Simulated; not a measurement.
# Li2O8P2Y2, PBE: a self-consistent calculation at fixed positions

Program: an electronic-structure code (development build), plane waves with its own PAW datasets. The cell is a known structure type with other elements put in, then strained and with its atoms displaced. It was generated, and needn't be a real material.

## Input

Lengths are in Å, energies in eV and positions fractional. Keys for the starting density, mixing and convergence are left out.

```yaml
crystal:
  lattice:
    - [2.893461, 4.576856, -0.076631]
    - [2.959709, -4.620531, 0.091673]
    - [-0.017192, 0.126822, -6.605988]
  atoms:
    - { symbol: Li, position: [0.667713, 0.327905, 0.727988] }
    - { symbol: Li, position: [0.342414, 0.689099, 0.235073] }
    - { symbol: O, position: [0.242512, 0.759673, 0.944665] }
    - { symbol: O, position: [0.723814, 0.249225, 0.459832] }
    - { symbol: O, position: [0.695293, 0.222289, 0.056046] }
    - { symbol: O, position: [0.261985, 0.78713, 0.520959] }
    - { symbol: P, position: [0.354736, 0.60138, 0.758578] }
    - { symbol: P, position: [0.660518, 0.420511, 0.246832] }
    - { symbol: O, position: [0.667376, 0.746435, 0.751951] }
    - { symbol: O, position: [0.261004, 0.186041, 0.246678] }
    - { symbol: O, position: [0.778273, 0.698408, 0.27149] }
    - { symbol: O, position: [0.231656, 0.331436, 0.726718] }
    - { symbol: "Y", position: [0.021616, 0.053134, 0.985786] }
    - { symbol: "Y", position: [0.992027, 0.999204, 0.505566] }
kpoints:
  mp_grid: { grid: [4, 4, 3], shift: [0.5, 0.0, 0.0] }
magnetization:
  spin_polarized: false
scf:
  occupations: { method: fermi_dirac }
  lower_state_search: "off"
hamiltonian:
  pseudopotentials: { kind: paw }
  xc: pbe
basis:
  ecutwfc: 420
```

## Result

- Free energy: -14164.0487 eV per cell, -1011.7178 eV per atom (its zero depends on the PAW datasets)
- Energy extrapolated to zero smearing: -14163.9787 eV per cell
- Valence electrons: 86
- k-points at the start of the run: 24
- Spin: not polarised

Electrons near each atom are the smooth valence density's integral over a sphere (radii in Å: Li 1.40, O 0.95, P 1.39, Y 1.40). The spheres may overlap, only waves up to 11 Å⁻¹ are summed, and the values aren't ionic charges.

| Atom | Electrons |
|---|---|
| Li 1 | 3.05 |
| Li 2 | 2.81 |
| O 3 | 5.70 |
| O 4 | 5.66 |
| O 5 | 5.72 |
| O 6 | 5.57 |
| P 7 | 8.74 |
| P 8 | 7.66 |
| O 9 | 5.90 |
| O 10 | 5.70 |
| O 11 | 6.08 |
| O 12 | 6.16 |
| Y 13 | 9.05 |
| Y 14 | 9.14 |

Long-wave Fourier components of the smooth valence density, as its integral over the cell times exp(-iG·r), in electrons:

| h k l | d, Å | Re | Im |
|---|---|---|---|
| 0 0 1 | 6.603 | -1.86 | 0.20 |
| 0 1 0 | 4.970 | 8.42 | -1.37 |
| 1 0 0 | 4.905 | 5.26 | -1.64 |
| 1 -1 0 | 4.596 | 9.76 | -0.86 |
| 0 1 -1 | 4.018 | 5.00 | 0.45 |
| 1 0 1 | 3.968 | 5.62 | -2.65 |
| 0 1 1 | 3.925 | -4.92 | -3.92 |
| 1 0 -1 | 3.907 | -6.85 | -1.00 |
| 1 -1 1 | 3.840 | -12.3 | 2.53 |
| 1 -1 -1 | 3.708 | 10.7 | 0.76 |
| 0 0 2 | 3.301 | 1.72 | 0.70 |
| 1 1 0 | 2.926 | 16.5 | -3.89 |
| 0 1 -2 | 2.781 | 21.1 | -2.53 |
| 1 0 2 | 2.759 | 12.0 | 1.27 |

This state isn't known to be the ground state.
